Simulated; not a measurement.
# Ta2O6Ag2, r2SCAN: a self-consistent calculation at fixed positions

Program: an electronic-structure code (development build), plane waves with its own PAW datasets. The cell is disordered. It was generated, and needn't be a real material.

## Input

Lengths are in Å, energies in eV and positions fractional. Keys for the starting density, mixing and convergence are left out.

```yaml
crystal:
  lattice:
    - [5.166998, 0.397404, -0.148092]
    - [0.38626, 4.853642, 0.281592]
    - [-0.286258, 0.346951, 5.134713]
  atoms:
    - { symbol: Ta, position: [0.872453, 0.730798, 0.139977] }
    - { symbol: Ta, position: [0.070043, 0.218454, 0.559938] }
    - { symbol: O, position: [0.603312, 0.334549, 0.353125] }
    - { symbol: O, position: [0.569479, 0.467537, 0.942631] }
    - { symbol: O, position: [0.549567, 0.270817, 0.683202] }
    - { symbol: O, position: [0.342816, 0.633523, 0.129885] }
    - { symbol: O, position: [0.102298, 0.72233, 0.70184] }
    - { symbol: O, position: [0.894362, 0.222255, 0.033097] }
    - { symbol: Ag, position: [0.486994, 0.7336, 0.526954] }
    - { symbol: Ag, position: [0.340243, 0.133372, 0.090714] }
kpoints:
  mp_grid: { grid: [4, 4, 4], shift: [0.0, 0.0, 0.0] }
magnetization:
  spin_polarized: false
scf:
  occupations: { method: cold, width: 0.1303 }
  lower_state_search: "off"
hamiltonian:
  pseudopotentials: { kind: paw }
  xc: r2scan
basis:
  ecutwfc: 500
```

## Result

- Free energy: -38486.8145 eV per cell, -3848.6814 eV per atom (its zero depends on the PAW datasets)
- Energy extrapolated to zero smearing: -38486.8122 eV per cell
- Valence electrons: 100
- k-points at the start of the run: 36
- Spin: not polarised

Electrons near each atom are the smooth valence density's integral over a sphere (radii in Å: Ta 1.40, O 0.95, Ag 1.40). The spheres may overlap, only waves up to 11 Å⁻¹ are summed, and the values aren't ionic charges.

| Atom | Electrons |
|---|---|
| Ta 1 | 10.57 |
| Ta 2 | 10.56 |
| O 3 | 5.50 |
| O 4 | 5.51 |
| O 5 | 5.49 |
| O 6 | 5.51 |
| O 7 | 5.47 |
| O 8 | 5.51 |
| Ag 9 | 18.17 |
| Ag 10 | 18.16 |

Long-wave Fourier components of the smooth valence density, as its integral over the cell times exp(-iG·r), in electrons:

| h k l | d, Å | Re | Im |
|---|---|---|---|
| 1 0 0 | 5.098 | -17.9 | -9.50 |
| 0 0 1 | 5.092 | 1.67 | -7.41 |
| 0 1 0 | 4.776 | -2.31 | -2.71 |
| 1 1 0 | 3.813 | 2.13 | -12.7 |
| 1 0 -1 | 3.795 | 5.38 | -4.14 |
| 0 1 1 | 3.743 | 2.72 | -14.0 |
| 1 0 1 | 3.437 | 5.12 | 0.42 |
| 0 1 -1 | 3.271 | 4.82 | -8.09 |
| 1 -1 0 | 3.230 | 7.58 | -5.67 |
| 1 1 1 | 3.102 | -7.92 | 20.8 |
| 1 1 -1 | 3.005 | -8.42 | 2.99 |
| 1 -1 -1 | 2.939 | 9.71 | -16.4 |
| 1 -1 1 | 2.556 | -1.71 | -21.4 |
| 2 0 0 | 2.549 | 16.5 | 7.70 |

This state isn't known to be the ground state.
